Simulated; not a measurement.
# Se2Cd4Cl4Pt6, r2SCAN: a self-consistent calculation at fixed positions

Program: an electronic-structure code (development build), plane waves with its own PAW datasets. The cell is a known structure type with other elements put in, at an estimated volume. It was generated, and needn't be a real material.

## Input

Lengths are in Å, energies in eV and positions fractional. Keys for the starting density, mixing and convergence are left out.

```yaml
crystal:
  lattice:
    - [6.713584, 0.0, 0.0]
    - [0.874091, 6.785764, 0.0]
    - [3.05067, 2.754541, 7.278177]
  atoms:
    - { symbol: Se, position: [0.22714, 0.23982, 0.75794] }
    - { symbol: Se, position: [0.77286, 0.76018, 0.24206] }
    - { symbol: Cd, position: [0.71739, 0.55894, 0.73304] }
    - { symbol: Cd, position: [0.28261, 0.44106, 0.26696] }
    - { symbol: Cd, position: [0.27495, 0.82169, 0.53835] }
    - { symbol: Cd, position: [0.72505, 0.17831, 0.46165] }
    - { symbol: Cl, position: [0.14839, 0.07679, 0.24609] }
    - { symbol: Cl, position: [0.85161, 0.92321, 0.75391] }
    - { symbol: Cl, position: [0.69513, 0.30414, 0.08531] }
    - { symbol: Cl, position: [0.30487, 0.69586, 0.91469] }
    - { symbol: Pt, position: [0.5112, 0.3359, 0.7027] }
    - { symbol: Pt, position: [0.4888, 0.6641, 0.2973] }
    - { symbol: Pt, position: [0.3342, 0.1641, 0.5339] }
    - { symbol: Pt, position: [0.6658, 0.8359, 0.4661] }
    - { symbol: Pt, position: [0.0931, 0.5028, 0.6465] }
    - { symbol: Pt, position: [0.9069, 0.4972, 0.3535] }
kpoints:
  mp_grid: { grid: [3, 3, 3], shift: [0.5, 0.5, 0.5] }
magnetization:
  spin_polarized: false
scf:
  occupations: { method: fermi_dirac }
  lower_state_search: "off"
hamiltonian:
  pseudopotentials: { kind: paw }
  xc: r2scan
basis:
  ecutwfc: 500
```

## Result

- Free energy: -123568.1858 eV per cell, -7723.0116 eV per atom (its zero depends on the PAW datasets)
- Energy extrapolated to zero smearing: -123568.0918 eV per cell
- Valence electrons: 248
- k-points at the start of the run: 14
- Spin: not polarised

Electrons near each atom are the smooth valence density's integral over a sphere (radii in Å: Se 1.40, Cd 1.40, Cl 1.28, Pt 1.40). The spheres may overlap, only waves up to 11 Å⁻¹ are summed, and the values aren't ionic charges.

| Atom | Electrons |
|---|---|
| Se 1 | 17.96 |
| Se 2 | 17.96 |
| Cd 3 | 19.22 |
| Cd 4 | 19.22 |
| Cd 5 | 19.31 |
| Cd 6 | 19.31 |
| Cl 7 | 6.16 |
| Cl 8 | 6.16 |
| Cl 9 | 6.17 |
| Cl 10 | 6.17 |
| Pt 11 | 17.85 |
| Pt 12 | 17.85 |
| Pt 13 | 17.84 |
| Pt 14 | 17.84 |
| Pt 15 | 17.81 |
| Pt 16 | 17.81 |

Long-wave Fourier components of the smooth valence density, as its integral over the cell times exp(-iG·r), in electrons:

| h k l | d, Å | Re | Im |
|---|---|---|---|
| 0 0 1 | 7.278 | -88.5 | 0.00 |
| 0 1 0 | 6.346 | -41.2 | 0.00 |
| 1 0 0 | 6.250 | -27.0 | 0.00 |
| 0 1 1 | 5.936 | 21.2 | 0.00 |
| 1 0 1 | 5.840 | 27.4 | 0.00 |
| 1 1 1 | 5.043 | 16.4 | 0.00 |
| 1 -1 0 | 4.475 | 16.3 | 0.00 |
| 1 1 0 | 4.431 | -27.5 | 0.00 |
| 0 1 -1 | 4.116 | -30.5 | 0.00 |
| 1 0 -1 | 4.095 | -3.10 | 0.00 |
| 1 1 2 | 3.908 | 35.7 | 0.00 |
| 1 -1 -1 | 3.817 | -15.2 | 0.00 |
| 1 -1 1 | 3.808 | 54.1 | 0.00 |
| 0 1 2 | 3.788 | 47.0 | 0.00 |

This state isn't known to be the ground state.
